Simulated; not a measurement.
# Er2P2O8, a composed functional: a self-consistent calculation at fixed positions

Program: an electronic-structure code (development build), plane waves with its own PAW datasets. The cell is a known structure type with other elements put in, at an estimated volume. It was generated, and needn't be a real material.

## Input

Lengths are in Å, energies in eV and positions fractional. Keys for the starting density, mixing and convergence are left out.

```yaml
crystal:
  lattice:
    - [-3.42454974, 3.42454974, 2.99852437]
    - [3.42454974, -3.42454974, 2.99852437]
    - [3.42454974, 3.42454974, -2.99852437]
  atoms:
    - { symbol: Er, position: [0.875, 0.125, 0.75] }
    - { symbol: Er, position: [0.125, 0.875, 0.25] }
    - { symbol: P, position: [0.625, 0.375, 0.25] }
    - { symbol: P, position: [0.375, 0.625, 0.75] }
    - { symbol: O, position: [0.285, 0.213, 0.072] }
    - { symbol: O, position: [0.213, 0.641, 0.928] }
    - { symbol: O, position: [0.641, 0.213, 0.428] }
    - { symbol: O, position: [0.213, 0.285, 0.572] }
    - { symbol: O, position: [0.715, 0.787, 0.928] }
    - { symbol: O, position: [0.787, 0.715, 0.428] }
    - { symbol: O, position: [0.359, 0.787, 0.572] }
    - { symbol: O, position: [0.787, 0.359, 0.072] }
kpoints:
  mp_grid: { grid: [4, 4, 4], shift: [0.0, 0.0, 0.0] }
magnetization:
  spin_polarized: false
scf:
  occupations: { method: fermi_dirac, width: 0.0371 }
  lower_state_search: standard
hamiltonian:
  pseudopotentials: { kind: paw }
  xc: { exchange: r2scan, correlation: pbesol }
basis:
  ecutwfc: 500
```

## Result

- Free energy: -30314.7573 eV per cell, -2526.2298 eV per atom (its zero depends on the PAW datasets)
- Energy extrapolated to zero smearing: -30314.6386 eV per cell
- Valence electrons: 102
- k-points at the start of the run: 36 (the crystal's symmetry wasn't imposed)
- Spin: not polarised

Electrons near each atom are the smooth valence density's integral over a sphere (radii in Å: Er 1.40, P 1.39, O 0.95). The spheres may overlap, only waves up to 11 Å⁻¹ are summed, and the values aren't ionic charges.

| Atom | Electrons |
|---|---|
| Er 1 | 19.94 |
| Er 2 | 19.94 |
| P 3 | 9.36 |
| P 4 | 9.36 |
| O 5 | 5.96 |
| O 6 | 5.96 |
| O 7 | 5.96 |
| O 8 | 5.96 |
| O 9 | 5.96 |
| O 10 | 5.96 |
| O 11 | 5.96 |
| O 12 | 5.96 |

Long-wave Fourier components of the smooth valence density, as its integral over the cell times exp(-iG·r), in electrons:

| h k l | d, Å | Re | Im |
|---|---|---|---|
| 0 1 0 | 4.512 | 16.7 | -0.01 |
| 0 1 -1 | 4.512 | -16.7 | 0.01 |
| 1 0 0 | 4.512 | 16.7 | -0.01 |
| 1 0 -1 | 4.512 | 16.7 | -0.01 |
| 1 -1 -1 | 3.425 | 42.3 | 0.00 |
| 1 -1 1 | 3.425 | -42.3 | 0.00 |
| 0 1 1 | 2.728 | 7.83 | 0.01 |
| 0 1 -2 | 2.728 | -7.83 | -0.01 |
| 1 0 1 | 2.728 | -7.83 | -0.01 |
| 1 0 -2 | 2.728 | -7.83 | -0.01 |
| 1 -2 0 | 2.728 | -7.83 | 0.01 |
| 1 -2 1 | 2.728 | -7.83 | 0.01 |
| 2 -1 0 | 2.728 | -7.83 | -0.01 |
| 2 -1 -1 | 2.728 | 7.83 | 0.01 |

This state isn't known to be the ground state.
